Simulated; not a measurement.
# Zr2Zn4, PBE: a self-consistent calculation at fixed positions

Program: an electronic-structure code (development build), plane waves with its own PAW datasets. The cell is a known structure type with other elements put in, at an estimated volume. It was generated, and needn't be a real material.

## Input

Lengths are in Å, energies in eV and positions fractional. Keys for the starting density, mixing and convergence are left out.

```yaml
crystal:
  lattice:
    - [0.0, 3.699433, 3.699433]
    - [3.699433, 0.0, 3.699433]
    - [3.699433, 3.699433, 0.0]
  atoms:
    - { symbol: Zr, position: [0.0, 0.0, 0.0] }
    - { symbol: Zr, position: [0.25, 0.25, 0.25] }
    - { symbol: Zn, position: [0.625, 0.625, 0.625] }
    - { symbol: Zn, position: [0.125, 0.625, 0.625] }
    - { symbol: Zn, position: [0.625, 0.625, 0.125] }
    - { symbol: Zn, position: [0.625, 0.125, 0.625] }
kpoints:
  mp_grid: { grid: [4, 4, 4], shift: [0.0, 0.0, 0.0] }
magnetization:
  spin_polarized: false
scf:
  occupations: { method: fermi_dirac }
  lower_state_search: "off"
hamiltonian:
  pseudopotentials: { kind: paw }
  xc: pbe
basis:
  ecutwfc: 420
```

## Result

- Free energy: -21645.6122 eV per cell, -3607.6020 eV per atom (its zero depends on the PAW datasets)
- Energy extrapolated to zero smearing: -21645.4988 eV per cell
- Valence electrons: 72
- k-points at the start of the run: 8
- Spin: not polarised

Electrons near each atom are the smooth valence density's integral over a sphere (radii in Å: Zr 1.40, Zn 1.40). The spheres may overlap, only waves up to 11 Å⁻¹ are summed, and the values aren't ionic charges.

| Atom | Electrons |
|---|---|
| Zr 1 | 10.01 |
| Zr 2 | 10.01 |
| Zn 3 | 11.46 |
| Zn 4 | 11.46 |
| Zn 5 | 11.46 |
| Zn 6 | 11.46 |

Long-wave Fourier components of the smooth valence density, as its integral over the cell times exp(-iG·r), in electrons:

| h k l | d, Å | Re | Im |
|---|---|---|---|
| 0 1 0 | 4.272 | -5.79 | 5.79 |
| 1 0 0 | 4.272 | -5.79 | 5.79 |
| 1 1 1 | 4.272 | -5.79 | -5.79 |
| 0 0 1 | 4.272 | -5.79 | 5.79 |
| 1 -1 0 | 2.616 | 9.75 | 0.00 |
| 0 1 -1 | 2.616 | 9.75 | 0.00 |
| 1 0 -1 | 2.616 | 9.75 | 0.00 |
| 1 2 1 | 2.616 | 9.75 | 0.00 |
| 2 1 1 | 2.616 | 9.75 | 0.00 |
| 1 1 2 | 2.616 | 9.75 | 0.00 |
| 2 2 1 | 2.231 | 13.7 | -13.7 |
| 0 2 1 | 2.231 | 13.7 | 13.7 |
| 1 2 0 | 2.231 | 13.7 | 13.7 |
| 1 -1 1 | 2.231 | 13.7 | -13.7 |

This state isn't known to be the ground state.
